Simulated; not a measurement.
# N2Bi2Ca5, PBE: a self-consistent calculation at fixed positions

Program: an electronic-structure code (development build), plane waves with its own PAW datasets. The cell is a crystal's, with a point defect. It was generated, and needn't be a real material.

## Input

Lengths are in Å, energies in eV and positions fractional. Keys for the starting density, mixing and convergence are left out.

```yaml
crystal:
  lattice:
    - [9.514853, 0.026748, -0.078961]
    - [0.013374, 4.691701, -0.008135]
    - [-0.03948, -0.008135, 4.780073]
  atoms:
    - { symbol: "N", position: [0.24862, 0.465007, 0.493733] }
    - { symbol: "N", position: [0.728186, 0.478435, 0.502454] }
    - { symbol: Bi, position: [0.993942, 0.004292, 0.977166] }
    - { symbol: Bi, position: [0.514, 0.973944, 0.012796] }
    - { symbol: Ca, position: [0.010293, 0.537513, 0.537871] }
    - { symbol: Ca, position: [0.524351, 0.467125, 0.484668] }
    - { symbol: Ca, position: [0.740606, 0.004783, 0.504983] }
    - { symbol: Ca, position: [0.25037, 0.463377, 0.990759] }
    - { symbol: Ca, position: [0.748244, 0.546008, 0.017153] }
kpoints:
  mp_grid: { grid: [2, 4, 4], shift: [0.0, 0.5, 0.0] }
magnetization:
  spin_polarized: false
scf:
  occupations: { method: fermi_dirac }
  lower_state_search: "off"
hamiltonian:
  pseudopotentials: { kind: paw }
  xc: pbe
basis:
  ecutwfc: 420
```

## Result

- Free energy: -34649.7114 eV per cell, -3849.9679 eV per atom (its zero depends on the PAW datasets)
- Energy extrapolated to zero smearing: -34649.6079 eV per cell
- Valence electrons: 90
- k-points at the start of the run: 16
- Spin: not polarised

Electrons near each atom are the smooth valence density's integral over a sphere (radii in Å: N 1.02, Bi 1.40, Ca 1.40). The spheres may overlap, only waves up to 11 Å⁻¹ are summed, and the values aren't ionic charges.

| Atom | Electrons |
|---|---|
| N 1 | 4.55 |
| N 2 | 4.90 |
| Bi 3 | 13.02 |
| Bi 4 | 13.04 |
| Ca 5 | 8.58 |
| Ca 6 | 8.95 |
| Ca 7 | 8.72 |
| Ca 8 | 8.53 |
| Ca 9 | 8.66 |

Long-wave Fourier components of the smooth valence density, as its integral over the cell times exp(-iG·r), in electrons:

| h k l | d, Å | Re | Im |
|---|---|---|---|
| 1 0 0 | 9.514 | -1.20 | 11.8 |
| 0 0 1 | 4.780 | 6.18 | 1.52 |
| 2 0 0 | 4.757 | 5.80 | -6.75 |
| 0 1 0 | 4.692 | -7.94 | 0.36 |
| 1 0 -1 | 4.300 | 0.06 | -11.2 |
| 1 0 1 | 4.243 | 1.94 | -1.62 |
| 1 1 0 | 4.217 | -3.21 | 8.93 |
| 1 -1 0 | 4.198 | 4.04 | 6.63 |
| 2 0 -1 | 3.400 | 7.58 | 1.83 |
| 0 1 -1 | 3.354 | 19.0 | 2.66 |
| 2 1 0 | 3.350 | 18.9 | 4.81 |
| 2 0 1 | 3.344 | 6.97 | 5.10 |
| 0 1 1 | 3.342 | 18.8 | 3.27 |
| 2 -1 0 | 3.331 | 18.9 | -0.32 |

This state isn't known to be the ground state.
